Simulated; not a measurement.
# FeSb4, r2SCAN: a self-consistent calculation at fixed positions

Program: an electronic-structure code (development build), plane waves with its own PAW datasets. The cell is a crystal's, with a point defect. It was generated, and needn't be a real material.

## Input

Lengths are in Å, energies in eV and positions fractional. Keys for the starting density, mixing and convergence are left out.

```yaml
crystal:
  lattice:
    - [5.689589, -0.060382, 0.043319]
    - [-0.067679, 6.292282, -0.062363]
    - [0.023746, -0.0305, 3.108382]
  atoms:
    - { symbol: Fe, position: [0.451902, 0.478417, 0.475197] }
    - { symbol: Sb, position: [0.185089, 0.38462, 0.041584] }
    - { symbol: Sb, position: [0.818164, 0.640803, 0.003298] }
    - { symbol: Sb, position: [0.689915, 0.138321, 0.47434] }
    - { symbol: Sb, position: [0.295479, 0.901278, 0.470402] }
kpoints:
  mp_grid: { grid: [3, 3, 6], shift: [0.5, 0.5, 0.5] }
magnetization:
  spin_polarized: false
scf:
  occupations: { method: fermi_dirac, width: 0.1088 }
  lower_state_search: "off"
hamiltonian:
  pseudopotentials: { kind: paw }
  xc: r2scan
basis:
  ecutwfc: 500
```

## Result

- Free energy: -30479.1030 eV per cell, -6095.8206 eV per atom (its zero depends on the PAW datasets)
- Energy extrapolated to zero smearing: -30479.0427 eV per cell
- Valence electrons: 76
- k-points at the start of the run: 27
- Spin: not polarised

Electrons near each atom are the smooth valence density's integral over a sphere (radii in Å: Fe 1.40, Sb 1.40). The spheres may overlap, only waves up to 11 Å⁻¹ are summed, and the values aren't ionic charges.

| Atom | Electrons |
|---|---|
| Fe 1 | 16.35 |
| Sb 2 | 13.58 |
| Sb 3 | 13.13 |
| Sb 4 | 13.17 |
| Sb 5 | 13.11 |

Long-wave Fourier components of the smooth valence density, as its integral over the cell times exp(-iG·r), in electrons:

| h k l | d, Å | Re | Im |
|---|---|---|---|
| 0 1 0 | 6.290 | -13.6 | -2.94 |
| 1 0 0 | 5.688 | -11.8 | -4.81 |
| 1 -1 0 | 4.264 | 2.32 | -0.47 |
| 1 1 0 | 4.175 | 0.32 | 6.92 |
| 0 2 0 | 3.145 | 12.2 | 2.99 |
| 0 0 1 | 3.108 | -11.7 | -7.57 |
| 2 0 0 | 2.844 | -15.4 | 5.43 |
| 0 1 -1 | 2.808 | -10.9 | 2.81 |
| 1 -2 0 | 2.777 | -41.5 | -7.33 |
| 0 1 1 | 2.765 | -14.0 | 5.44 |
| 1 0 1 | 2.744 | 19.6 | 5.30 |
| 1 2 0 | 2.728 | 20.0 | -11.5 |
| 1 0 -1 | 2.710 | 24.4 | 1.97 |
| 2 -1 0 | 2.612 | 3.81 | -4.41 |

This state isn't known to be the ground state.
